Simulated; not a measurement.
# Si4As2, r2SCAN: a self-consistent calculation at fixed positions

Program: an electronic-structure code (development build), plane waves with its own PAW datasets. The cell is a known structure type with other elements put in, at an estimated volume. It was generated, and needn't be a real material.

## Input

Lengths are in Å, energies in eV and positions fractional. Keys for the starting density, mixing and convergence are left out.

```yaml
crystal:
  lattice:
    - [0.0, 4.169358, 0.0]
    - [4.169358, 0.0, 0.0]
    - [2.084679, 2.084679, -7.054586]
  atoms:
    - { symbol: Si, position: [0.5, 0.0, 0.0] }
    - { symbol: Si, position: [0.0, 0.5, 0.0] }
    - { symbol: Si, position: [0.325, 0.325, 0.35] }
    - { symbol: Si, position: [0.675, 0.675, 0.65] }
    - { symbol: As, position: [0.136, 0.136, 0.728] }
    - { symbol: As, position: [0.864, 0.864, 0.272] }
kpoints:
  mp_grid: { grid: [5, 5, 3], shift: [0.0, 0.0, 0.5] }
magnetization:
  spin_polarized: false
scf:
  occupations: { method: fermi_dirac }
  lower_state_search: "off"
hamiltonian:
  pseudopotentials: { kind: paw }
  xc: r2scan
basis:
  ecutwfc: 500
```

## Result

- Free energy: -12280.1151 eV per cell, -2046.6859 eV per atom (its zero depends on the PAW datasets)
- Energy extrapolated to zero smearing: -12280.0734 eV per cell
- Valence electrons: 46
- k-points at the start of the run: 24
- Spin: not polarised

Electrons near each atom are the smooth valence density's integral over a sphere (radii in Å: Si 1.40, As 1.40). The spheres may overlap, only waves up to 11 Å⁻¹ are summed, and the values aren't ionic charges.

| Atom | Electrons |
|---|---|
| Si 1 | 2.91 |
| Si 2 | 2.91 |
| Si 3 | 2.79 |
| Si 4 | 2.79 |
| As 5 | 13.93 |
| As 6 | 13.93 |

Long-wave Fourier components of the smooth valence density, as its integral over the cell times exp(-iG·r), in electrons:

| h k l | d, Å | Re | Im |
|---|---|---|---|
| 0 0 1 | 7.055 | -1.19 | 0.00 |
| 0 1 0 | 3.998 | 13.7 | 0.00 |
| 0 1 1 | 3.998 | 13.7 | 0.00 |
| 1 0 0 | 3.998 | 13.7 | 0.00 |
| 1 0 1 | 3.998 | 13.7 | 0.00 |
| 0 0 2 | 3.527 | -19.2 | 0.00 |
| 0 1 2 | 3.120 | -15.1 | 0.00 |
| 0 1 -1 | 3.120 | -15.1 | 0.00 |
| 1 0 2 | 3.120 | -15.1 | 0.00 |
| 1 0 -1 | 3.120 | -15.1 | 0.00 |
| 1 1 1 | 2.948 | 19.8 | 0.00 |
| 1 -1 0 | 2.948 | 19.8 | 0.00 |
| 1 1 0 | 2.720 | -4.72 | 0.00 |
| 1 1 2 | 2.720 | -4.70 | 0.00 |

This state isn't known to be the ground state.
